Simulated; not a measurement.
# Ta4Te8Co4P, PBE: a self-consistent calculation at fixed positions

Program: an electronic-structure code (development build), plane waves with its own PAW datasets. The cell is a crystal's, with a point defect. It was generated, and needn't be a real material.

## Input

Lengths are in Å, energies in eV and positions fractional. Keys for the starting density, mixing and convergence are left out.

```yaml
crystal:
  lattice:
    - [8.043804, -0.027989, -0.00642]
    - [-0.021509, 6.226836, 0.003236]
    - [-3.471713, 0.015655, 6.923328]
  atoms:
    - { symbol: Ta, position: [0.477273, 0.490089, 0.188624] }
    - { symbol: Ta, position: [0.532348, 0.012575, 0.321031] }
    - { symbol: Ta, position: [0.508727, 0.512374, 0.779454] }
    - { symbol: Ta, position: [0.494493, 0.024029, 0.70972] }
    - { symbol: Te, position: [0.185732, 0.741794, 0.111848] }
    - { symbol: Te, position: [0.795729, 0.253145, 0.403045] }
    - { symbol: Te, position: [0.838253, 0.256415, 0.908521] }
    - { symbol: Te, position: [0.186233, 0.736747, 0.601914] }
    - { symbol: Te, position: [0.714302, 0.738192, 0.640503] }
    - { symbol: Te, position: [0.274906, 0.248133, 0.853568] }
    - { symbol: Te, position: [0.258293, 0.268353, 0.353772] }
    - { symbol: Te, position: [0.735583, 0.76802, 0.1257] }
    - { symbol: Co, position: [0.407019, 0.644674, 0.439658], spin: 3.0 }
    - { symbol: Co, position: [0.615409, 0.176065, 0.057541], spin: 3.0 }
    - { symbol: Co, position: [0.608133, 0.329467, 0.562301], spin: 3.0 }
    - { symbol: Co, position: [0.406644, 0.846222, 0.945897], spin: 3.0 }
    - { symbol: P, position: [0.985922, 0.458847, 0.213585] }
kpoints:
  mp_grid: { grid: [3, 3, 3], shift: [0.0, 0.0, 0.0] }
magnetization:
  spin_polarized: true
scf:
  occupations: { method: fermi_dirac, width: 0.0205 }
hamiltonian:
  pseudopotentials: { kind: paw }
  xc: pbe
basis:
  ecutwfc: 420
```

## Result

- Free energy: -116827.6332 eV per cell, -6872.2137 eV per atom (its zero depends on the PAW datasets)
- Energy extrapolated to zero smearing: -116827.6234 eV per cell
- Valence electrons: 253
- k-points at the start of the run: 14
- Spin: collinear, with every site's spin moment under 0.01 μB

Electrons near each atom are the smooth valence density's integral over a sphere (radii in Å: Ta 1.40, Te 1.40, Co 1.39, P 1.39). The spheres may overlap, only waves up to 11 Å⁻¹ are summed, and the values aren't ionic charges.

| Atom | Electrons |
|---|---|
| Ta 1 | 11.37 |
| Ta 2 | 11.42 |
| Ta 3 | 11.44 |
| Ta 4 | 11.36 |
| Te 5 | 14.30 |
| Te 6 | 14.53 |
| Te 7 | 14.32 |
| Te 8 | 14.26 |
| Te 9 | 14.42 |
| Te 10 | 14.30 |
| Te 11 | 14.43 |
| Te 12 | 14.28 |
| Co 13 | 17.51 |
| Co 14 | 17.25 |
| Co 15 | 17.48 |
| Co 16 | 17.16 |
| P 17 | 4.79 |

Long-wave Fourier components of the smooth valence density, as its integral over the cell times exp(-iG·r), in electrons:

| h k l | d, Å | Re | Im |
|---|---|---|---|
| 1 0 0 | 7.188 | -76.8 | 3.59 |
| 0 0 1 | 6.921 | 0.63 | -2.92 |
| 1 0 -1 | 6.714 | 5.14 | 6.71 |
| 0 1 0 | 6.227 | -8.68 | -5.87 |
| 1 -1 0 | 4.720 | -29.5 | 5.45 |
| 1 1 0 | 4.693 | 24.2 | 4.93 |
| 0 1 1 | 4.631 | 18.1 | 4.15 |
| 0 1 -1 | 4.627 | 20.7 | -2.64 |
| 1 -1 -1 | 4.580 | -23.2 | -2.89 |
| 1 1 -1 | 4.551 | -28.5 | -2.41 |
| 1 0 1 | 4.142 | 4.38 | -5.21 |
| 2 0 -1 | 4.009 | 2.63 | 5.86 |
| 1 0 -2 | 3.870 | -27.6 | 8.13 |
| 2 0 0 | 3.594 | -21.7 | -4.81 |

This state isn't known to be the ground state.
